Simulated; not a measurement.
# Zn16, PBE: a self-consistent calculation at fixed positions

Program: an electronic-structure code (development build), plane waves with its own PAW datasets. The cell is a known structure type with other elements put in, then strained and with its atoms displaced. It was generated, and needn't be a real material.

## Input

Lengths are in Å, energies in eV and positions fractional. Keys for the starting density, mixing and convergence are left out.

```yaml
crystal:
  lattice:
    - [0.094394, 0.010691, 4.671283]
    - [4.513813, -4.796286, 2.419533]
    - [4.254994, 4.63186, -2.230321]
  atoms:
    - { symbol: Zn, position: [0.613137, 0.505917, 0.770497] }
    - { symbol: Zn, position: [0.171048, 0.170445, 0.464221] }
    - { symbol: Zn, position: [0.366759, 0.473366, 0.228684] }
    - { symbol: Zn, position: [0.789451, 0.839873, 0.445042] }
    - { symbol: Zn, position: [0.194425, 0.081246, 0.984243] }
    - { symbol: Zn, position: [0.751128, 0.002909, 7.9e-05] }
    - { symbol: Zn, position: [0.200561, 0.837417, 0.356381] }
    - { symbol: Zn, position: [0.07325, 0.746438, 0.863872] }
    - { symbol: Zn, position: [0.753747, 0.144449, 0.642522] }
    - { symbol: Zn, position: [0.041498, 0.289341, 0.198723] }
    - { symbol: Zn, position: [0.328301, 0.267237, 0.825062] }
    - { symbol: Zn, position: [0.426436, 0.847038, 0.660331] }
    - { symbol: Zn, position: [0.728057, 0.679003, 0.134414] }
    - { symbol: Zn, position: [0.552078, 0.133601, 0.310075] }
    - { symbol: Zn, position: [0.69294, 0.530493, 0.501447] }
    - { symbol: Zn, position: [0.245037, 0.54716, 0.51717] }
kpoints:
  mp_grid: { grid: [4, 3, 3], shift: [0.5, 0.5, 0.5] }
magnetization:
  spin_polarized: false
scf:
  occupations: { method: fermi_dirac }
  lower_state_search: "off"
hamiltonian:
  pseudopotentials: { kind: paw }
  xc: pbe
basis:
  ecutwfc: 420
```

## Result

- Free energy: -53085.5424 eV per cell, -3317.8464 eV per atom (its zero depends on the PAW datasets)
- Energy extrapolated to zero smearing: -53085.4693 eV per cell
- Valence electrons: 192
- k-points at the start of the run: 18
- Spin: not polarised

Electrons near each atom are the smooth valence density's integral over a sphere (radii in Å: Zn 1.40). The spheres may overlap, only waves up to 11 Å⁻¹ are summed, and the values aren't ionic charges.

| Atom | Electrons |
|---|---|
| Zn 1 | 12.37 |
| Zn 2 | 12.35 |
| Zn 3 | 12.16 |
| Zn 4 | 12.31 |
| Zn 5 | 12.33 |
| Zn 6 | 11.94 |
| Zn 7 | 12.33 |
| Zn 8 | 11.52 |
| Zn 9 | 11.96 |
| Zn 10 | 12.66 |
| Zn 11 | 11.73 |
| Zn 12 | 12.15 |
| Zn 13 | 11.59 |
| Zn 14 | 12.44 |
| Zn 15 | 12.60 |
| Zn 16 | 12.69 |

Long-wave Fourier components of the smooth valence density, as its integral over the cell times exp(-iG·r), in electrons:

| h k l | d, Å | Re | Im |
|---|---|---|---|
| 0 1 0 | 6.538 | 5.88 | -1.20 |
| 0 0 1 | 6.306 | -18.6 | -5.29 |
| 0 1 -1 | 4.717 | 12.1 | -7.05 |
| 0 1 1 | 4.380 | 5.67 | -5.98 |
| 1 0 0 | 4.194 | -9.22 | -6.58 |
| 1 1 0 | 4.193 | -1.52 | 3.71 |
| 1 1 -1 | 4.174 | -10.7 | -9.48 |
| 1 0 -1 | 4.050 | 12.6 | 8.94 |
| 0 2 0 | 3.269 | -3.38 | -15.7 |
| 1 2 -1 | 3.153 | 1.49 | -0.84 |
| 0 0 2 | 3.153 | 3.96 | 8.81 |
| 1 0 1 | 3.115 | 6.13 | -7.54 |
| 1 -1 0 | 3.106 | 23.5 | 0.39 |
| 1 2 0 | 3.106 | -12.8 | 17.5 |

This state isn't known to be the ground state.
